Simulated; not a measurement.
# IrEu, a composed functional: a self-consistent calculation at fixed positions

Program: an electronic-structure code (development build), plane waves with its own PAW datasets. The cell is a known structure type with other elements put in, at an estimated volume. It was generated, and needn't be a real material.

## Input

Lengths are in Å, energies in eV and positions fractional. Keys for the starting density, mixing and convergence are left out.

```yaml
crystal:
  lattice:
    - [1.600932, 2.772894, 0.0]
    - [-1.600932, 2.772894, 0.0]
    - [0.0, 0.0, 5.314441]
  atoms:
    - { symbol: Ir, position: [0.0, 0.0, 0.0] }
    - { symbol: Eu, position: [0.3333, 0.3334, 0.5] }
kpoints:
  mp_grid: { grid: [6, 6, 4], shift: [0.0, 0.0, 0.0] }
magnetization:
  spin_polarized: false
scf:
  occupations: { method: fermi_dirac }
  lower_state_search: "off"
hamiltonian:
  pseudopotentials: { kind: paw }
  xc: { exchange: pbe, correlation: none }
basis:
  ecutwfc: 420
```

## Result

- Free energy: -20468.7568 eV per cell, -10234.3784 eV per atom (its zero depends on the PAW datasets)
- Energy extrapolated to zero smearing: -20468.4714 eV per cell
- Valence electrons: 34
- k-points at the start of the run: 39
- Spin: not polarised

Electrons near each atom are the smooth valence density's integral over a sphere (radii in Å: Ir 1.40, Eu 1.40). The spheres may overlap, only waves up to 11 Å⁻¹ are summed, and the values aren't ionic charges.

| Atom | Electrons |
|---|---|
| Ir 1 | 15.56 |
| Eu 2 | 14.92 |

Long-wave Fourier components of the smooth valence density, as its integral over the cell times exp(-iG·r), in electrons:

| h k l | d, Å | Re | Im |
|---|---|---|---|
| 0 0 1 | 5.314 | 0.52 | 0.00 |
| 0 1 0 | 2.773 | 4.71 | -7.71 |
| 1 0 0 | 2.773 | 4.71 | -7.71 |
| 1 1 0 | 2.773 | 4.71 | 7.71 |
| 0 0 2 | 2.657 | 17.1 | 0.00 |
| 0 1 1 | 2.458 | 11.7 | 6.77 |
| 0 1 -1 | 2.458 | 11.7 | 6.77 |
| 1 0 1 | 2.458 | 11.7 | 6.77 |
| 1 0 -1 | 2.458 | 11.7 | 6.77 |
| 1 1 1 | 2.458 | 11.7 | -6.77 |
| 1 1 -1 | 2.458 | 11.7 | -6.77 |
| 0 1 2 | 1.919 | 2.47 | -4.75 |
| 0 1 -2 | 1.919 | 2.47 | -4.75 |
| 1 0 2 | 1.919 | 2.47 | -4.75 |

A later search on this cell and these settings reached a lower state, so the state above isn't the ground state.
